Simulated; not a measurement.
# K4BI2, a composed functional: a self-consistent calculation at fixed positions

Program: an electronic-structure code (development build), plane waves with its own PAW datasets. The cell is a known structure type with other elements put in, then strained and with its atoms displaced. It was generated, and needn't be a real material.

## Input

Lengths are in Å, energies in eV and positions fractional. Keys for the starting density, mixing and convergence are left out.

```yaml
crystal:
  lattice:
    - [-0.162992, 5.470685, 0.163505]
    - [5.438834, -0.162992, 0.057581]
    - [2.545439, 2.391237, -8.216718]
  atoms:
    - { symbol: K, position: [0.530911, 0.023912, 0.025501] }
    - { symbol: K, position: [0.98157, 0.42875, 0.99273] }
    - { symbol: K, position: [0.18561, 0.167221, 0.670005] }
    - { symbol: K, position: [0.909875, 0.871477, 0.296103] }
    - { symbol: B, position: [0.078089, 0.035633, 0.964263] }
    - { symbol: I, position: [0.421898, 0.320526, 0.287363] }
    - { symbol: I, position: [0.646224, 0.618582, 0.718582] }
kpoints:
  mp_grid: { grid: [4, 4, 2], shift: [0.0, 0.5, 0.5] }
magnetization:
  spin_polarized: false
scf:
  occupations: { method: fermi_dirac, width: 0.1393 }
  lower_state_search: "off"
hamiltonian:
  pseudopotentials: { kind: paw }
  xc: { exchange: { b88: 0.46, pbe: 0.54 }, correlation: pbesol }
basis:
  ecutwfc: 420
```

## Result

- Free energy: -21395.4403 eV per cell, -3056.4915 eV per atom (its zero depends on the PAW datasets)
- Energy extrapolated to zero smearing: -21395.2687 eV per cell
- Valence electrons: 73
- k-points at the start of the run: 16
- Spin: not polarised

Electrons near each atom are the smooth valence density's integral over a sphere (radii in Å: K 1.40, B 1.15, I 1.40). The spheres may overlap, only waves up to 11 Å⁻¹ are summed, and the values aren't ionic charges.

| Atom | Electrons |
|---|---|
| K 1 | 7.95 |
| K 2 | 8.01 |
| K 3 | 7.93 |
| K 4 | 7.87 |
| B 5 | 2.43 |
| I 6 | 15.17 |
| I 7 | 15.13 |

Long-wave Fourier components of the smooth valence density, as its integral over the cell times exp(-iG·r), in electrons:

| h k l | d, Å | Re | Im |
|---|---|---|---|
| 0 0 1 | 8.314 | 6.03 | -0.74 |
| 1 0 0 | 5.282 | -10.0 | 2.90 |
| 0 1 0 | 5.200 | -4.88 | -8.90 |
| 0 1 1 | 5.125 | -8.02 | -8.76 |
| 1 0 1 | 5.090 | -3.75 | 4.72 |
| 0 0 2 | 4.157 | -17.4 | -1.56 |
| 1 0 -1 | 4.015 | 10.3 | 0.10 |
| 1 -1 0 | 3.971 | 24.5 | -10.1 |
| 0 1 -1 | 3.927 | 12.9 | 4.22 |
| 0 1 2 | 3.832 | 11.4 | -3.20 |
| 1 0 2 | 3.772 | 13.2 | -0.63 |
| 1 1 1 | 3.737 | 26.5 | -6.03 |
| 1 -1 -1 | 3.622 | -12.9 | 1.51 |
| 1 -1 1 | 3.546 | -23.6 | 7.21 |

This state isn't known to be the ground state.
